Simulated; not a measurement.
# Ba3V2O8, r2SCAN: a self-consistent calculation at fixed positions

Program: an electronic-structure code (development build), plane waves with its own PAW datasets. The cell is strained, with displaced atoms. It was generated, and needn't be a real material. It carries a charge of +2 e.

## Input

Lengths are in Å, energies in eV and positions fractional. Keys for the starting density, mixing and convergence are left out.

```yaml
crystal:
  lattice:
    - [2.72165718, 1.63133952, 7.08484141]
    - [-2.85338008, 1.68961597, 7.12479186]
    - [-0.01539255, -3.2459729, 7.08718249]
  atoms:
    - { symbol: Ba, position: [0.00020521, 0.00577673, 0.01584138] }
    - { symbol: Ba, position: [0.80225778, 0.78901469, 0.79739236] }
    - { symbol: Ba, position: [0.20813394, 0.2131242, 0.20905822] }
    - { symbol: V, position: [0.58103311, 0.58954259, 0.6048211] }
    - { symbol: V, position: [0.40474463, 0.40968942, 0.40504436] }
    - { symbol: O, position: [0.67070963, 0.65874938, 0.67184099] }
    - { symbol: O, position: [0.3401197, 0.32246155, 0.33360821] }
    - { symbol: O, position: [0.72426648, 0.24975781, 0.72129123] }
    - { symbol: O, position: [0.72002359, 0.7360632, 0.24457819] }
    - { symbol: O, position: [0.25695842, 0.7228661, 0.72937622] }
    - { symbol: O, position: [0.27184761, 0.72969726, 0.29432428] }
    - { symbol: O, position: [0.74368017, 0.27747782, 0.28454851] }
    - { symbol: O, position: [0.28719022, 0.28582484, 0.74416051] }
kpoints:
  mp_grid: { grid: [4, 4, 4], shift: [0.0, 0.0, 0.0] }
magnetization:
  spin_polarized: false
scf:
  occupations: { method: gaussian, width: 0.0696 }
  lower_state_search: "off"
hamiltonian:
  pseudopotentials: { kind: paw }
  xc: r2scan
total_charge: 2
basis:
  ecutwfc: 500
```

## Result

- Free energy: -28307.4337 eV per cell, -2177.4949 eV per atom (its zero depends on the PAW datasets)
- Energy extrapolated to zero smearing: -28307.4071 eV per cell
- Valence electrons: 102
- k-points at the start of the run: 36
- Spin: not polarised

Electrons near each atom are the smooth valence density's integral over a sphere (radii in Å: Ba 1.40, V 1.40, O 0.95). The spheres may overlap, only waves up to 11 Å⁻¹ are summed, and the values aren't ionic charges.

| Atom | Electrons |
|---|---|
| Ba 1 | 7.29 |
| Ba 2 | 7.31 |
| Ba 3 | 7.32 |
| V 4 | 16.33 |
| V 5 | 16.73 |
| O 6 | 5.71 |
| O 7 | 5.77 |
| O 8 | 5.73 |
| O 9 | 5.64 |
| O 10 | 5.92 |
| O 11 | 5.88 |
| O 12 | 5.79 |
| O 13 | 5.72 |

Long-wave Fourier components of the smooth valence density, as the integral over the cell of the density times exp(-iG·r), in electrons:

| h k l | d, Å | Re | Im |
|---|---|---|---|
| 1 1 1 | 7.098 | 0.78 | 0.06 |
| 0 1 0 | 4.782 | -18.0 | -0.56 |
| 0 0 1 | 4.773 | -16.9 | 0.10 |
| 1 0 0 | 4.677 | -17.7 | -0.70 |
| 1 1 0 | 4.467 | 10.6 | 2.18 |
| 1 0 1 | 4.418 | 9.44 | 0.33 |
| 0 1 1 | 4.393 | 8.62 | -0.67 |
| 1 2 1 | 3.630 | -15.8 | 0.75 |
| 1 1 2 | 3.595 | -17.2 | -0.38 |
| 2 1 1 | 3.551 | -16.0 | -1.77 |
| 2 2 2 | 3.549 | -25.8 | -0.50 |
| 2 2 1 | 3.227 | 21.7 | -1.66 |
| 1 2 2 | 3.201 | 19.5 | -2.41 |
| 2 1 2 | 3.187 | 20.0 | -0.51 |

This state isn't known to be the ground state.
